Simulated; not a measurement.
# AlCe, r2SCAN with spin-orbit coupling: a self-consistent calculation at fixed positions

Program: an electronic-structure code (development build), plane waves with its own PAW datasets. The cell is a known structure type with other elements put in, then strained and with its atoms displaced. It was generated, and needn't be a real material.

## Input

Lengths are in Å, energies in eV and positions fractional. Keys for the starting density, mixing and convergence are left out.

```yaml
crystal:
  lattice:
    - [3.512865, -0.016479, 0.018446]
    - [-0.016479, 3.583501, 0.010919]
    - [0.018446, 0.010919, 3.506391]
  atoms:
    - { symbol: Al, position: [0.015036, 0.993668, 0.019117] }
    - { symbol: Ce, position: [0.540224, 0.421694, 0.572258], spin: 1, spin_axis: [0.99998, -0.00469, 0.00525] }
kpoints:
  mp_grid: { grid: [5, 5, 5], shift: [0.0, 0.0, 0.5] }
magnetization:
  noncollinear: true
  spin_orbit: true
scf:
  occupations: { method: fermi_dirac }
hamiltonian:
  pseudopotentials: { kind: paw_fr }
  xc: r2scan
basis:
  ecutwfc: 500
```

## Result

- Free energy: -7115.5011 eV per cell, -3557.7506 eV per atom (its zero depends on the PAW datasets)
- Energy extrapolated to zero smearing: -7115.4667 eV per cell
- Valence electrons: 15
- k-points at the start of the run: 125
- Spin: spinor wavefunctions
- Total spin moment of the cell: about (0.9, 0.0, 0.0) μB

Electrons near each atom are the smooth valence density's integral over a sphere (radii in Å: Al 1.40, Ce 1.40). The spheres may overlap, only waves up to 11 Å⁻¹ are summed, and the values aren't ionic charges. The spin moments are the program's own, under a smooth weight round each atom that overlaps its neighbours', so an atom can show some of a neighbour's spin and they needn't add up to the total.

| Atom | Electrons | Spin moment (x, y, z), μB |
|---|---|---|
| Al 1 | 2.23 | 0.05, 0.00, 0.00 |
| Ce 2 | 9.53 | 0.71, 0.00, 0.00 |

Long-wave Fourier components of the smooth valence density, as its integral over the cell times exp(-iG·r), in electrons:

| h k l | d, Å | Re | Im |
|---|---|---|---|
| 0 1 0 | 3.583 | -4.23 | -2.84 |
| 1 0 0 | 3.513 | -4.67 | 1.38 |
| 0 0 1 | 3.506 | -4.24 | 2.47 |
| 1 -1 0 | 2.520 | 2.45 | -2.13 |
| 0 1 1 | 2.514 | 3.28 | 0.10 |
| 0 1 -1 | 2.498 | 1.92 | 2.50 |
| 1 1 0 | 2.497 | 3.11 | 0.71 |
| 1 0 1 | 2.495 | 2.45 | -2.01 |
| 1 0 -1 | 2.469 | 3.03 | 0.59 |
| 1 -1 1 | 2.050 | -0.84 | 1.70 |
| 1 1 1 | 2.045 | -1.88 | 0.40 |
| 1 -1 -1 | 2.043 | -1.85 | 0.50 |
| 1 1 -1 | 2.022 | -1.49 | -1.08 |
| 0 2 0 | 1.792 | 0.27 | 0.65 |

This state isn't known to be the ground state. An open f shell has many self-consistent states, and a run often ends in a higher one.
